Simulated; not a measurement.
# As4Ag8, r2SCAN: a self-consistent calculation at fixed positions

Program: an electronic-structure code (development build), plane waves with its own PAW datasets. The cell is a known structure type with other elements put in, at an estimated volume. It was generated, and needn't be a real material.

## Input

Lengths are in Å, energies in eV and positions fractional. Keys for the starting density, mixing and convergence are left out.

```yaml
crystal:
  lattice:
    - [5.446295, 0.0, 0.0]
    - [0.0, 5.999998, 0.0]
    - [0.0, 0.0, 9.668861]
  atoms:
    - { symbol: As, position: [0.234, 0.0083, 0.1311] }
    - { symbol: As, position: [0.266, 0.9917, 0.6311] }
    - { symbol: As, position: [0.734, 0.4917, 0.8689] }
    - { symbol: As, position: [0.766, 0.5083, 0.3689] }
    - { symbol: Ag, position: [0.971, 0.083, 0.982] }
    - { symbol: Ag, position: [0.529, 0.917, 0.482] }
    - { symbol: Ag, position: [0.471, 0.417, 0.018] }
    - { symbol: Ag, position: [0.029, 0.583, 0.518] }
    - { symbol: Ag, position: [0.067, 0.246, 0.279] }
    - { symbol: Ag, position: [0.433, 0.754, 0.779] }
    - { symbol: Ag, position: [0.567, 0.254, 0.721] }
    - { symbol: Ag, position: [0.933, 0.746, 0.221] }
kpoints:
  mp_grid: { grid: [4, 3, 2], shift: [0.5, 0.5, 0.0] }
magnetization:
  spin_polarized: false
scf:
  occupations: { method: fermi_dirac, width: 0.0198 }
  lower_state_search: "off"
hamiltonian:
  pseudopotentials: { kind: paw }
  xc: r2scan
basis:
  ecutwfc: 500
```

## Result

- Free energy: -80276.8017 eV per cell, -6689.7335 eV per atom (its zero depends on the PAW datasets)
- Energy extrapolated to zero smearing: -80276.7909 eV per cell
- Valence electrons: 212
- k-points at the start of the run: 8
- Spin: not polarised

Electrons near each atom are the smooth valence density's integral over a sphere (radii in Å: As 1.40, Ag 1.40). The spheres may overlap, only waves up to 11 Å⁻¹ are summed, and the values aren't ionic charges.

| Atom | Electrons |
|---|---|
| As 1 | 14.74 |
| As 2 | 14.74 |
| As 3 | 14.74 |
| As 4 | 14.74 |
| Ag 5 | 18.25 |
| Ag 6 | 18.25 |
| Ag 7 | 18.25 |
| Ag 8 | 18.25 |
| Ag 9 | 18.27 |
| Ag 10 | 18.27 |
| Ag 11 | 18.27 |
| Ag 12 | 18.27 |

Long-wave Fourier components of the smooth valence density, as its integral over the cell times exp(-iG·r), in electrons:

| h k l | d, Å | Re | Im |
|---|---|---|---|
| 0 1 1 | 5.098 | 0.00 | -22.2 |
| 0 1 -1 | 5.098 | 0.00 | -22.2 |
| 0 0 2 | 4.834 | -1.36 | 0.00 |
| 1 0 1 | 4.745 | 0.00 | -53.7 |
| 1 0 -1 | 4.745 | 0.00 | 53.7 |
| 1 1 0 | 4.033 | 0.00 | -38.3 |
| 1 -1 0 | 4.033 | 0.00 | -38.3 |
| 0 1 2 | 3.764 | 0.00 | -34.1 |
| 0 1 -2 | 3.764 | 0.00 | 34.1 |
| 1 1 1 | 3.722 | 51.5 | 25.4 |
| 1 1 -1 | 3.722 | 51.5 | -25.4 |
| 1 -1 1 | 3.722 | 51.5 | -25.4 |
| 1 -1 -1 | 3.722 | 51.5 | 25.4 |
| 1 0 2 | 3.615 | -38.3 | 0.00 |

This state isn't known to be the ground state.
